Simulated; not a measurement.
# Ho2Tl4, a composed functional: a self-consistent calculation at fixed positions

Program: an electronic-structure code (development build), plane waves with its own PAW datasets. The cell is a known structure type with other elements put in, at an estimated volume. It was generated, and needn't be a real material.

## Input

Lengths are in Å, energies in eV and positions fractional. Keys for the starting density, mixing and convergence are left out.

```yaml
crystal:
  lattice:
    - [0.0, 4.392229, 4.392229]
    - [4.392229, 0.0, 4.392229]
    - [4.392229, 4.392229, 0.0]
  atoms:
    - { symbol: Ho, position: [0.0, 0.0, 0.0] }
    - { symbol: Ho, position: [0.25, 0.25, 0.25] }
    - { symbol: Tl, position: [0.625, 0.625, 0.625] }
    - { symbol: Tl, position: [0.125, 0.625, 0.625] }
    - { symbol: Tl, position: [0.625, 0.625, 0.125] }
    - { symbol: Tl, position: [0.625, 0.125, 0.625] }
kpoints:
  mp_grid: { grid: [2, 2, 2], shift: [0, 0, 0] }
magnetization:
  spin_polarized: false
scf:
  occupations: { method: fermi_dirac, width: 0.0134 }
hamiltonian:
  pseudopotentials: { kind: paw }
  xc: { preset: r2scan0, exx: 0.392 }
basis:
  ecutwfc: 500
```

## Result

The hybrid ran on the mesh above. Its free energy and density were then corrected to a 4×4×4 mesh, by adding the change that an r2SCAN run showed between the two meshes.

- Free energy: -68458.6991 eV per cell, -11409.7832 eV per atom (its zero depends on the PAW datasets)
- Valence electrons: 94
- Spin: not polarised

Electrons near each atom are the smooth valence density's integral over a sphere (radii in Å: Ho 1.40, Tl 1.40). The spheres may overlap, only waves up to 11 Å⁻¹ are summed, and the values aren't ionic charges.

| Atom | Electrons |
|---|---|
| Ho 1 | 18.49 |
| Ho 2 | 18.49 |
| Tl 3 | 11.35 |
| Tl 4 | 11.35 |
| Tl 5 | 11.35 |
| Tl 6 | 11.35 |

Long-wave Fourier components of the smooth valence density, as its integral over the cell times exp(-iG·r), in electrons:

| h k l | d, Å | Re | Im |
|---|---|---|---|
| 0 0 1 | 5.072 | 2.84 | -2.86 |
| 0 1 0 | 5.072 | 2.85 | -2.85 |
| 1 0 0 | 5.072 | 2.84 | -2.86 |
| 1 1 1 | 5.072 | 2.85 | 2.85 |
| 1 0 1 | 4.392 | 0.00 | 0.02 |
| 1 1 0 | 4.392 | -0.05 | 0.00 |
| 0 1 -1 | 3.106 | 26.9 | 0.00 |
| 1 0 -1 | 3.106 | 27.0 | 0.00 |
| 1 1 2 | 3.106 | 27.0 | 0.00 |
| 1 -1 0 | 3.106 | 27.0 | 0.00 |
| 1 2 1 | 3.106 | 27.1 | 0.00 |
| 2 1 1 | 3.106 | 26.9 | 0.00 |
| 0 1 2 | 2.649 | 20.6 | 20.5 |
| 0 2 1 | 2.649 | 20.6 | 20.6 |

This state isn't known to be the ground state.
